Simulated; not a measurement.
# Ag4Si6Mn2LaCo2, a composed functional: a self-consistent calculation at fixed positions

Program: an electronic-structure code (development build), plane waves with its own PAW datasets. The cell is a stack of two films. It was generated, and needn't be a real material.

## Input

Lengths are in Å, energies in eV and positions fractional. Keys for the starting density, mixing and convergence are left out.

```yaml
crystal:
  lattice:
    - [3.97965, -0.011267, -0.03545]
    - [1.974692, 5.478605, -0.072908]
    - [-0.104039, -0.120583, 12.014879]
  atoms:
    - { symbol: Ag, position: [0.831446, 0.6863, 0.082683], spin: 0.0 }
    - { symbol: Ag, position: [0.727279, 0.908908, 0.373873], spin: 0.0 }
    - { symbol: Ag, position: [0.198509, 0.839999, 0.230018], spin: 0.0 }
    - { symbol: Ag, position: [0.04465, 0.126332, 0.559957], spin: 0.0 }
    - { symbol: Si, position: [0.864318, 0.613975, 0.269589], spin: 0.0 }
    - { symbol: Si, position: [0.751893, 0.872379, 0.594517], spin: 0.0 }
    - { symbol: Si, position: [0.300627, 0.917934, 0.029382], spin: 0.0 }
    - { symbol: Si, position: [0.041207, 0.207789, 0.34176], spin: 0.0 }
    - { symbol: Mn, position: [0.535692, 0.238256, 0.156539], spin: 4.5 }
    - { symbol: Mn, position: [0.42475, 0.538244, 0.469569], spin: 4.5 }
    - { symbol: La, position: [0.834788, 0.310835, 0.944555], spin: 0.0 }
    - { symbol: Si, position: [0.286098, 0.438709, 0.741387], spin: 0.0 }
    - { symbol: Si, position: [0.413033, 0.015403, 0.843017], spin: 0.0 }
    - { symbol: Co, position: [0.141495, 0.782862, 0.891319], spin: 3.0 }
    - { symbol: Co, position: [0.673947, 0.647122, 0.694731], spin: 3.0 }
kpoints:
  mp_grid: { grid: [5, 4, 2], shift: [0.0, 0.0, 0.0] }
magnetization:
  spin_polarized: true
scf:
  occupations: { method: fermi_dirac }
hamiltonian:
  pseudopotentials: { kind: paw }
  xc: { exchange: { b88: 0.2, pbe: 0.8 }, correlation: vwn5 }
basis:
  ecutwfc: 420
```

## Result

- Free energy: -58973.8702 eV per cell, -3931.5913 eV per atom (its zero depends on the PAW datasets)
- Energy extrapolated to zero smearing: -58973.7129 eV per cell
- Valence electrons: 175
- k-points at the start of the run: 22
- Spin: collinear
- Total spin moment of the cell: about 7.9 μB

Electrons near each atom are the smooth valence density's integral over a sphere (radii in Å: Ag 1.40, Si 1.40, Mn 1.40, La 1.40, Co 1.39). The spheres may overlap, only waves up to 11 Å⁻¹ are summed, and the values aren't ionic charges. The spin moments are the program's own, from other spheres that don't overlap.

| Atom | Electrons | Spin moment, μB |
|---|---|---|
| Ag 1 | 18.63 | 0.01 |
| Ag 2 | 18.64 | 0.01 |
| Ag 3 | 18.66 | 0.00 |
| Ag 4 | 18.22 | 0.01 |
| Si 5 | 4.47 | 0.00 |
| Si 6 | 4.06 | -0.01 |
| Si 7 | 4.34 | -0.01 |
| Si 8 | 3.49 | -0.02 |
| Mn 9 | 13.98 | 3.73 |
| Mn 10 | 13.79 | 4.09 |
| La 11 | 8.53 | -0.01 |
| Si 12 | 3.28 | 0.00 |
| Si 13 | 3.70 | 0.00 |
| Co 14 | 17.14 | -0.07 |
| Co 15 | 17.02 | 0.15 |

Long-wave Fourier components of the smooth valence density, as its integral over the cell times exp(-iG·r), in electrons:

| h k l | d, Å | Re | Im |
|---|---|---|---|
| 0 0 1 | 12.012 | -1.19 | -17.6 |
| 0 0 2 | 6.006 | 4.84 | -8.23 |
| 0 1 0 | 5.483 | 10.3 | 37.7 |
| 0 1 -1 | 5.027 | -9.38 | 26.0 |
| 0 1 1 | 4.951 | -3.72 | -4.38 |
| 0 1 -2 | 4.091 | 7.68 | -25.0 |
| 0 1 2 | 4.009 | -16.4 | -3.84 |
| 0 0 3 | 4.004 | -10.6 | 5.01 |
| 1 0 0 | 3.748 | 7.58 | 11.2 |
| 1 1 0 | 3.733 | 15.4 | -1.82 |
| 1 1 -1 | 3.589 | -29.9 | 10.1 |
| 1 0 -1 | 3.587 | 7.14 | -8.53 |
| 1 0 1 | 3.568 | 9.20 | 4.07 |
| 1 1 1 | 3.542 | 20.0 | 13.3 |

This state isn't known to be the ground state.
